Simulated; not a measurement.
# Zn2Te2, PBE: a self-consistent calculation at fixed positions

Program: an electronic-structure code (development build), plane waves with its own PAW datasets. The cell is a known structure type with other elements put in, at an estimated volume. It was generated, and needn't be a real material.

## Input

Lengths are in Å, energies in eV and positions fractional. Keys for the starting density, mixing and convergence are left out.

```yaml
crystal:
  lattice:
    - [3.840536, 0.0, 0.0]
    - [-1.920268, 3.326005, 0.0]
    - [0.0, 0.0, 5.711281]
  atoms:
    - { symbol: Zn, position: [0.0, 0.0, 0.0] }
    - { symbol: Zn, position: [0.0, 0.0, 0.5] }
    - { symbol: Te, position: [0.33333, 0.66667, 0.25] }
    - { symbol: Te, position: [0.66666, 0.33333, 0.75] }
kpoints:
  mp_grid: { grid: [5, 5, 3], shift: [0.0, 0.0, 0.5] }
magnetization:
  spin_polarized: false
scf:
  occupations: { method: fermi_dirac }
  lower_state_search: "off"
hamiltonian:
  pseudopotentials: { kind: paw }
  xc: pbe
basis:
  ecutwfc: 420
```

## Result

- Free energy: -20596.6242 eV per cell, -5149.1560 eV per atom (its zero depends on the PAW datasets)
- Energy extrapolated to zero smearing: -20596.6016 eV per cell
- Valence electrons: 56
- k-points at the start of the run: 10
- Spin: not polarised

Electrons near each atom are the smooth valence density's integral over a sphere (radii in Å: Zn 1.40, Te 1.40). The spheres may overlap, only waves up to 11 Å⁻¹ are summed, and the values aren't ionic charges.

| Atom | Electrons |
|---|---|
| Zn 1 | 11.64 |
| Zn 2 | 11.64 |
| Te 3 | 14.45 |
| Te 4 | 14.45 |

Long-wave Fourier components of the smooth valence density, as the integral over the cell of the density times exp(-iG·r), in electrons:

| h k l | d, Å | Re | Im |
|---|---|---|---|
| 1 0 0 | 3.326 | 7.51 | 0.00 |
| 1 -1 0 | 3.326 | 7.51 | 0.00 |
| 0 1 0 | 3.326 | 7.51 | 0.00 |
| 0 1 1 | 2.874 | 15.7 | 0.00 |
| 0 1 -1 | 2.874 | -15.7 | 0.00 |
| 1 0 1 | 2.874 | -15.7 | 0.00 |
| 1 0 -1 | 2.874 | 15.7 | 0.00 |
| 1 -1 1 | 2.874 | 15.7 | 0.00 |
| 1 -1 -1 | 2.874 | -15.7 | 0.00 |
| 0 0 2 | 2.856 | -1.59 | 0.00 |
| 0 1 2 | 2.167 | 20.2 | 0.00 |
| 0 1 -2 | 2.167 | 20.2 | 0.00 |
| 1 0 2 | 2.167 | 20.2 | 0.00 |
| 1 0 -2 | 2.167 | 20.2 | 0.00 |

This state isn't known to be the ground state.
